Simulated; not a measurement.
# Co2P2Pr, PBEsol: a self-consistent calculation at fixed positions

Program: an electronic-structure code (development build), plane waves with its own PAW datasets. The cell is a known structure type with other elements put in, at an estimated volume. It was generated, and needn't be a real material.

## Input

Lengths are in Å, energies in eV and positions fractional. Keys for the starting density, mixing and convergence are left out.

```yaml
crystal:
  lattice:
    - [0.0, 3.981598, 0.0]
    - [3.981598, 0.0, 0.0]
    - [1.990799, 1.990799, -4.782048]
  atoms:
    - { symbol: Co, position: [0.75, 0.25, 0.5] }
    - { symbol: Co, position: [0.25, 0.75, 0.5] }
    - { symbol: P, position: [0.375, 0.375, 0.25] }
    - { symbol: P, position: [0.625, 0.625, 0.75] }
    - { symbol: Pr, position: [0.0, 0.0, 0.0] }
kpoints:
  mp_grid: { grid: [5, 5, 4], shift: [0.5, 0.5, 0.5] }
magnetization:
  spin_polarized: false
scf:
  occupations: { method: fermi_dirac }
  lower_state_search: "off"
hamiltonian:
  pseudopotentials: { kind: paw }
  xc: pbesol
basis:
  ecutwfc: 420
```

## Result

- Free energy: -18512.3636 eV per cell, -3702.4727 eV per atom (its zero depends on the PAW datasets)
- Energy extrapolated to zero smearing: -18512.1245 eV per cell
- Valence electrons: 57
- k-points at the start of the run: 30
- Spin: not polarised

Electrons near each atom are the smooth valence density's integral over a sphere (radii in Å: Co 1.39, P 1.39, Pr 1.40). The spheres may overlap, only waves up to 11 Å⁻¹ are summed, and the values aren't ionic charges.

| Atom | Electrons |
|---|---|
| Co 1 | 16.98 |
| Co 2 | 16.98 |
| P 3 | 4.88 |
| P 4 | 4.88 |
| Pr 5 | 10.51 |

Long-wave Fourier components of the smooth valence density, as its integral over the cell times exp(-iG·r), in electrons:

| h k l | d, Å | Re | Im |
|---|---|---|---|
| 0 0 1 | 4.782 | -20.9 | 0.00 |
| 0 1 0 | 3.676 | 3.65 | 0.00 |
| 0 1 1 | 3.676 | 3.65 | 0.00 |
| 1 0 0 | 3.676 | 3.65 | 0.00 |
| 1 0 1 | 3.676 | 3.65 | 0.00 |
| 1 1 1 | 2.815 | -16.4 | 0.00 |
| 1 -1 0 | 2.815 | -16.4 | 0.00 |
| 0 1 2 | 2.489 | 5.53 | 0.00 |
| 0 1 -1 | 2.489 | 5.53 | 0.00 |
| 1 0 2 | 2.489 | 5.53 | 0.00 |
| 1 0 -1 | 2.489 | 5.53 | 0.00 |
| 1 1 0 | 2.426 | 26.0 | 0.00 |
| 1 1 2 | 2.426 | 26.0 | 0.00 |
| 1 -1 1 | 2.426 | 26.0 | 0.00 |

This state isn't known to be the ground state.
